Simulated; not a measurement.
# Sc4Pt6Si4, PBE: a self-consistent calculation at fixed positions

Program: an electronic-structure code (development build), plane waves with its own PAW datasets. The cell is strained, with displaced atoms. It was generated, and needn't be a real material.

## Input

Lengths are in Å, energies in eV and positions fractional. Keys for the starting density, mixing and convergence are left out.

```yaml
crystal:
  lattice:
    - [6.45761, 0.020436, -0.06188]
    - [0.027941, 8.738264, -0.063489]
    - [-0.039303, -0.029493, 4.025985]
  atoms:
    - { symbol: Sc, position: [0.401627, 0.167199, 0.949621] }
    - { symbol: Sc, position: [0.613166, 0.815334, 0.959365] }
    - { symbol: Sc, position: [0.889563, 0.333497, 0.00062] }
    - { symbol: Sc, position: [0.125692, 0.658167, 0.014879] }
    - { symbol: Pt, position: [0.200429, 0.416347, 0.498282] }
    - { symbol: Pt, position: [0.791644, 0.583469, 0.496333] }
    - { symbol: Pt, position: [0.678359, 0.084509, 0.494755] }
    - { symbol: Pt, position: [0.306232, 0.919104, 0.491938] }
    - { symbol: Pt, position: [0.999231, 0.013292, 0.987855] }
    - { symbol: Pt, position: [0.495879, 0.504746, 0.011452] }
    - { symbol: Si, position: [0.078112, 0.148342, 0.52716] }
    - { symbol: Si, position: [0.940456, 0.852223, 0.498203] }
    - { symbol: Si, position: [0.579605, 0.354612, 0.469793] }
    - { symbol: Si, position: [0.422439, 0.650501, 0.490926] }
kpoints:
  mp_grid: { grid: [3, 2, 5], shift: [0.5, 0.5, 0.5] }
magnetization:
  spin_polarized: false
scf:
  occupations: { method: fermi_dirac }
  lower_state_search: "off"
hamiltonian:
  pseudopotentials: { kind: paw }
  xc: pbe
basis:
  ecutwfc: 420
```

## Result

- Free energy: -86240.2133 eV per cell, -6160.0152 eV per atom (its zero depends on the PAW datasets)
- Energy extrapolated to zero smearing: -86240.1670 eV per cell
- Valence electrons: 168
- k-points at the start of the run: 15
- Spin: not polarised

Electrons near each atom are the smooth valence density's integral over a sphere (radii in Å: Sc 1.40, Pt 1.40, Si 1.40). The spheres may overlap, only waves up to 11 Å⁻¹ are summed, and the values aren't ionic charges.

| Atom | Electrons |
|---|---|
| Sc 1 | 9.64 |
| Sc 2 | 9.59 |
| Sc 3 | 9.58 |
| Sc 4 | 9.60 |
| Pt 5 | 17.14 |
| Pt 6 | 17.16 |
| Pt 7 | 17.10 |
| Pt 8 | 17.17 |
| Pt 9 | 17.31 |
| Pt 10 | 17.40 |
| Si 11 | 4.00 |
| Si 12 | 3.79 |
| Si 13 | 4.03 |
| Si 14 | 4.09 |

Long-wave Fourier components of the smooth valence density, as its integral over the cell times exp(-iG·r), in electrons:

| h k l | d, Å | Re | Im |
|---|---|---|---|
| 0 1 0 | 8.737 | -1.47 | -0.98 |
| 1 0 0 | 6.457 | -4.26 | -0.98 |
| 1 1 0 | 5.208 | 4.88 | -2.05 |
| 1 -1 0 | 5.178 | 4.99 | 1.58 |
| 0 2 0 | 4.369 | 36.4 | -4.94 |
| 0 0 1 | 4.025 | -4.28 | 1.98 |
| 0 1 -1 | 3.676 | -2.66 | -4.33 |
| 0 1 1 | 3.636 | -0.24 | 3.79 |
| 1 2 0 | 3.629 | 22.6 | -0.48 |
| 1 -2 0 | 3.608 | -21.8 | -3.70 |
| 1 0 -1 | 3.446 | 2.51 | 1.27 |
| 1 0 1 | 3.386 | 2.05 | -0.75 |
| 2 0 0 | 3.228 | -4.80 | -2.47 |
| 1 1 -1 | 3.223 | 24.7 | 2.85 |

This state isn't known to be the ground state.
